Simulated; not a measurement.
# Dy2N2, PBE: a self-consistent calculation at fixed positions

Program: an electronic-structure code (development build), plane waves with its own PAW datasets. The cell matches entry 9008624 of the Crystallography Open Database, at 0.968 times its volume per atom.

## Input

Lengths are in Å, energies in eV and positions fractional. Keys for the starting density, mixing and convergence are left out.

```yaml
crystal:
  lattice:
    - [0.0, 2.42566487, 2.42566487]
    - [2.42566487, 0.0, 2.42566487]
    - [4.85132974, 4.85132974, 0.0]
  atoms:
    - { symbol: Dy, position: [0.0, 0.0, 0.0], spin: 5.0 }
    - { symbol: Dy, position: [0.0, 0.0, 0.5], spin: -5.0 }
    - { symbol: "N", position: [0.5, 0.5, 0.25], spin: 0.0 }
    - { symbol: "N", position: [0.5, 0.5, 0.75], spin: 0.0 }
kpoints:
  mp_grid: { grid: [6, 6, 3], shift: [0.0, 0.0, 0.5] }
magnetization:
  spin_polarized: true
scf:
  occupations: { method: fermi_dirac }
hamiltonian:
  pseudopotentials: { kind: paw }
  xc: pbe
basis:
  ecutwfc: 420
```

## Result

- Free energy: -21984.8164 eV per cell, -5496.2041 eV per atom (its zero depends on the PAW datasets)
- Energy extrapolated to zero smearing: -21984.6793 eV per cell
- Valence electrons: 50
- k-points at the start of the run: 16
- Spin: collinear
- Total spin moment of the cell: about 0.0 μB

Electrons near each atom are the smooth valence density's integral over a sphere (radii in Å: Dy 1.40, N 1.02). The spheres may overlap, only waves up to 11 Å⁻¹ are summed, and the values aren't ionic charges. The spin moments are the program's own, from other spheres that don't overlap.

| Atom | Electrons | Spin moment, μB |
|---|---|---|
| Dy 1 | 17.96 | 4.86 |
| Dy 2 | 17.96 | -4.86 |
| N 3 | 4.83 | 0.00 |
| N 4 | 4.83 | 0.00 |

Long-wave Fourier components of the smooth valence density, as its integral over the cell times exp(-iG·r), in electrons:

| h k l | d, Å | Re | Im |
|---|---|---|---|
| 0 0 2 | 2.801 | 17.3 | 0.00 |
| 1 1 2 | 2.801 | 17.3 | 0.00 |
| 0 1 0 | 2.801 | 17.3 | 0.00 |
| 1 0 0 | 2.801 | 17.3 | 0.00 |
| 0 1 2 | 2.426 | 26.7 | 0.00 |
| 1 0 2 | 2.426 | 26.7 | 0.00 |
| 1 1 0 | 2.426 | 26.7 | 0.00 |
| 1 0 -2 | 1.715 | 16.6 | 0.00 |
| 1 1 4 | 1.715 | 16.6 | 0.00 |
| 1 2 2 | 1.715 | 16.6 | 0.00 |
| 2 1 2 | 1.715 | 16.6 | 0.00 |
| 0 1 -2 | 1.715 | 16.6 | 0.00 |
| 1 -1 0 | 1.715 | 16.6 | 0.00 |
| 0 1 4 | 1.463 | 8.46 | 0.00 |

This state isn't known to be the ground state. An open f shell has many self-consistent states, and a run often ends in a higher one.
